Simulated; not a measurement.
# F6TiRb2K, PBE +U: a self-consistent calculation at fixed positions

Program: an electronic-structure code (development build), plane waves with its own PAW datasets. The cell matches entry 1540114 of the Crystallography Open Database, at 1.007 times its volume per atom.

## Input

Lengths are in Å, energies in eV and positions fractional. Keys for the starting density, mixing and convergence are left out.

```yaml
crystal:
  lattice:
    - [0.0, 4.46545501, 4.46545501]
    - [4.46545501, 0.0, 4.46545501]
    - [4.46545501, 4.46545501, 0.0]
  atoms:
    - { symbol: F, position: [0.7807, 0.2193, 0.2193] }
    - { symbol: F, position: [0.2193, 0.7807, 0.2193] }
    - { symbol: F, position: [0.2193, 0.7807, 0.7807] }
    - { symbol: F, position: [0.7807, 0.2193, 0.7807] }
    - { symbol: F, position: [0.2193, 0.2193, 0.7807] }
    - { symbol: F, position: [0.7807, 0.7807, 0.2193] }
    - { symbol: Ti, position: [0.0, 0.0, 0.0] }
    - { symbol: Rb, position: [0.25, 0.25, 0.25] }
    - { symbol: Rb, position: [0.75, 0.75, 0.75] }
    - { symbol: K, position: [0.5, 0.5, 0.5] }
kpoints:
  mp_grid: { grid: [4, 4, 4], shift: [0.0, 0.0, 0.0] }
magnetization:
  spin_polarized: true
scf:
  occupations: { method: fermi_dirac }
hamiltonian:
  pseudopotentials: { kind: paw }
  xc: pbe
  hubbard: { projectors: atomic, sites: [{ species: Ti, l: d, u_eff: 2.56 }] }
basis:
  ecutwfc: 420
```

## Result

- Free energy: -15433.9003 eV per cell, -1543.3900 eV per atom (its zero depends on the PAW datasets)
- Energy extrapolated to zero smearing: -15433.9001 eV per cell
- Valence electrons: 81
- k-points at the start of the run: 36 (the crystal's symmetry wasn't imposed)
- Spin: collinear
- Total spin moment of the cell: about 1.0 μB

Electrons near each atom are the smooth valence density's integral over a sphere (radii in Å: F 0.96, Ti 1.40, Rb 1.40, K 1.40). The spheres may overlap, only waves up to 11 Å⁻¹ are summed, and the values aren't ionic charges. The spin moments are the program's own, from other spheres that don't overlap.

| Atom | Electrons | Spin moment, μB |
|---|---|---|
| F 1 | 6.73 | 0.01 |
| F 2 | 6.73 | 0.00 |
| F 3 | 6.73 | 0.01 |
| F 4 | 6.73 | 0.00 |
| F 5 | 6.73 | 0.00 |
| F 6 | 6.73 | 0.00 |
| Ti 7 | 11.73 | 0.71 |
| Rb 8 | 7.45 | 0.00 |
| Rb 9 | 7.45 | 0.00 |
| K 10 | 7.94 | 0.00 |

Eigenvalues of the Hubbard occupation matrices (spin up; spin down):

- Ti 7 3d: 0.19 0.19 0.34 0.35 0.99; 0.16 0.18 0.18 0.33 0.34

Long-wave Fourier components of the smooth valence density, as its integral over the cell times exp(-iG·r), in electrons:

| h k l | d, Å | Re | Im |
|---|---|---|---|
| 0 0 1 | 5.156 | 10.1 | 0.00 |
| 0 1 0 | 5.156 | 10.1 | 0.00 |
| 1 0 0 | 5.156 | 10.1 | 0.00 |
| 1 1 1 | 5.156 | 10.1 | 0.00 |
| 0 1 1 | 4.465 | 17.3 | 0.00 |
| 1 0 1 | 4.465 | 17.4 | 0.00 |
| 1 1 0 | 4.465 | 17.4 | 0.00 |
| 1 2 1 | 3.158 | 11.9 | 0.00 |
| 2 1 1 | 3.158 | 11.9 | 0.00 |
| 0 1 -1 | 3.158 | 12.1 | 0.00 |
| 1 0 -1 | 3.158 | 11.9 | 0.00 |
| 1 1 2 | 3.158 | 11.9 | 0.00 |
| 1 -1 0 | 3.158 | 11.9 | 0.00 |
| 0 1 2 | 2.693 | 0.30 | 0.00 |

This state isn't known to be the ground state.
